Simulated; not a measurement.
# Tl2Cs2O2, r2SCAN: a self-consistent calculation at fixed positions

Program: an electronic-structure code (development build), plane waves with its own PAW datasets. The cell is a known structure type with other elements put in, at an estimated volume. It was generated, and needn't be a real material.

## Input

Lengths are in Å, energies in eV and positions fractional. Keys for the starting density, mixing and convergence are left out.

```yaml
crystal:
  lattice:
    - [0.0, 3.78669, 0.0]
    - [6.729453, -1.893345, 0.0]
    - [1.867013, 0.0, -6.30293]
  atoms:
    - { symbol: Tl, position: [0.362, 0.724, 0.851] }
    - { symbol: Tl, position: [0.638, 0.276, 0.149] }
    - { symbol: Cs, position: [0.128, 0.256, 0.654] }
    - { symbol: Cs, position: [0.872, 0.744, 0.346] }
    - { symbol: O, position: [0.748, 0.496, 0.76] }
    - { symbol: O, position: [0.252, 0.504, 0.24] }
kpoints:
  mp_grid: { grid: [5, 3, 3], shift: [0.0, 0.5, 0.5] }
magnetization:
  spin_polarized: false
scf:
  occupations: { method: fermi_dirac }
  lower_state_search: "off"
hamiltonian:
  pseudopotentials: { kind: paw }
  xc: r2scan
total_charge: -1
basis:
  ecutwfc: 500
```

## Result

- Free energy: -35417.5081 eV per cell, -5902.9180 eV per atom (its zero depends on the PAW datasets)
- Energy extrapolated to zero smearing: -35417.4594 eV per cell
- Valence electrons: 57
- k-points at the start of the run: 23
- Spin: not polarised

Electrons near each atom are the smooth valence density's integral over a sphere (radii in Å: Tl 1.40, Cs 1.40, O 0.95). The spheres may overlap, only waves up to 11 Å⁻¹ are summed, and the values aren't ionic charges.

| Atom | Electrons |
|---|---|
| Tl 1 | 11.27 |
| Tl 2 | 11.27 |
| Cs 3 | 6.80 |
| Cs 4 | 6.80 |
| O 5 | 5.58 |
| O 6 | 5.58 |

Long-wave Fourier components of the smooth valence density, as its integral over the cell times exp(-iG·r), in electrons:

| h k l | d, Å | Re | Im |
|---|---|---|---|
| 0 1 0 | 6.452 | -15.6 | 0.00 |
| 0 0 1 | 6.303 | 6.11 | 0.00 |
| 0 1 1 | 5.328 | -8.58 | 0.00 |
| 0 1 -1 | 3.979 | 4.16 | 0.00 |
| 1 0 0 | 3.634 | -5.19 | 0.00 |
| 1 -1 0 | 3.634 | -5.19 | 0.00 |
| 0 2 1 | 3.274 | -1.14 | 0.00 |
| 1 0 1 | 3.263 | -4.80 | 0.00 |
| 1 -1 -1 | 3.263 | -4.80 | 0.00 |
| 0 2 0 | 3.226 | -11.5 | 0.00 |
| 0 1 2 | 3.215 | -10.0 | 0.00 |
| 0 0 2 | 3.151 | -16.2 | 0.00 |
| 1 0 -1 | 3.044 | -10.9 | 0.00 |
| 1 -1 1 | 3.044 | -10.9 | 0.00 |

This state isn't known to be the ground state.
